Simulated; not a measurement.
# Pt6Lu, r2SCAN: a self-consistent calculation at fixed positions

Program: an electronic-structure code (development build), plane waves with its own PAW datasets. The cell is a crystal's, with a point defect. It was generated, and needn't be a real material.

## Input

Lengths are in Å, energies in eV and positions fractional. Keys for the starting density, mixing and convergence are left out.

```yaml
crystal:
  lattice:
    - [3.984218, -0.091125, -4.015701]
    - [-0.100458, 3.956617, -0.009333]
    - [4.051895, -0.10979, 4.083378]
  atoms:
    - { symbol: Pt, position: [0.261685, 0.469112, 0.735414] }
    - { symbol: Pt, position: [0.754926, 0.502615, 0.243081] }
    - { symbol: Pt, position: [0.01378, 0.982362, 0.49632] }
    - { symbol: Pt, position: [0.484451, 0.007496, 0.99148] }
    - { symbol: Pt, position: [0.245687, 0.501548, 0.256498] }
    - { symbol: Pt, position: [0.72399, 0.46583, 0.759028] }
    - { symbol: Lu, position: [0.996146, 0.988045, 0.026014] }
kpoints:
  mp_grid: { grid: [3, 5, 3], shift: [0.5, 0.5, 0.0] }
magnetization:
  spin_polarized: false
scf:
  occupations: { method: fermi_dirac }
  lower_state_search: "off"
hamiltonian:
  pseudopotentials: { kind: paw }
  xc: r2scan
basis:
  ecutwfc: 500
```

## Result

- Free energy: -89967.3075 eV per cell, -12852.4725 eV per atom (its zero depends on the PAW datasets)
- Energy extrapolated to zero smearing: -89967.1992 eV per cell
- Valence electrons: 133
- k-points at the start of the run: 23
- Spin: not polarised

Electrons near each atom are the smooth valence density's integral over a sphere (radii in Å: Pt 1.40, Lu 1.40). The spheres may overlap, only waves up to 11 Å⁻¹ are summed, and the values aren't ionic charges.

| Atom | Electrons |
|---|---|
| Pt 1 | 16.98 |
| Pt 2 | 17.02 |
| Pt 3 | 16.99 |
| Pt 4 | 17.03 |
| Pt 5 | 17.02 |
| Pt 6 | 16.95 |
| Lu 7 | 23.23 |

Long-wave Fourier components of the smooth valence density, as its integral over the cell times exp(-iG·r), in electrons:

| h k l | d, Å | Re | Im |
|---|---|---|---|
| 0 0 1 | 5.749 | 21.3 | -3.22 |
| 1 0 0 | 5.654 | 19.3 | -2.47 |
| 1 0 -1 | 4.049 | -7.39 | 11.7 |
| 1 0 1 | 4.014 | -6.87 | -4.80 |
| 0 1 0 | 3.953 | -6.39 | -2.72 |
| 0 1 -1 | 3.318 | 12.8 | 1.60 |
| 1 -1 0 | 3.291 | 19.8 | -5.35 |
| 0 1 1 | 3.200 | 23.0 | -2.49 |
| 1 1 0 | 3.191 | 19.7 | 2.16 |
| 1 -1 1 | 2.890 | -4.02 | -3.50 |
| 0 0 2 | 2.874 | -4.68 | -4.58 |
| 1 1 -1 | 2.834 | -3.56 | -1.25 |
| 2 0 0 | 2.827 | -3.61 | -0.68 |
| 1 -1 -1 | 2.823 | -4.28 | -1.91 |

This state isn't known to be the ground state.
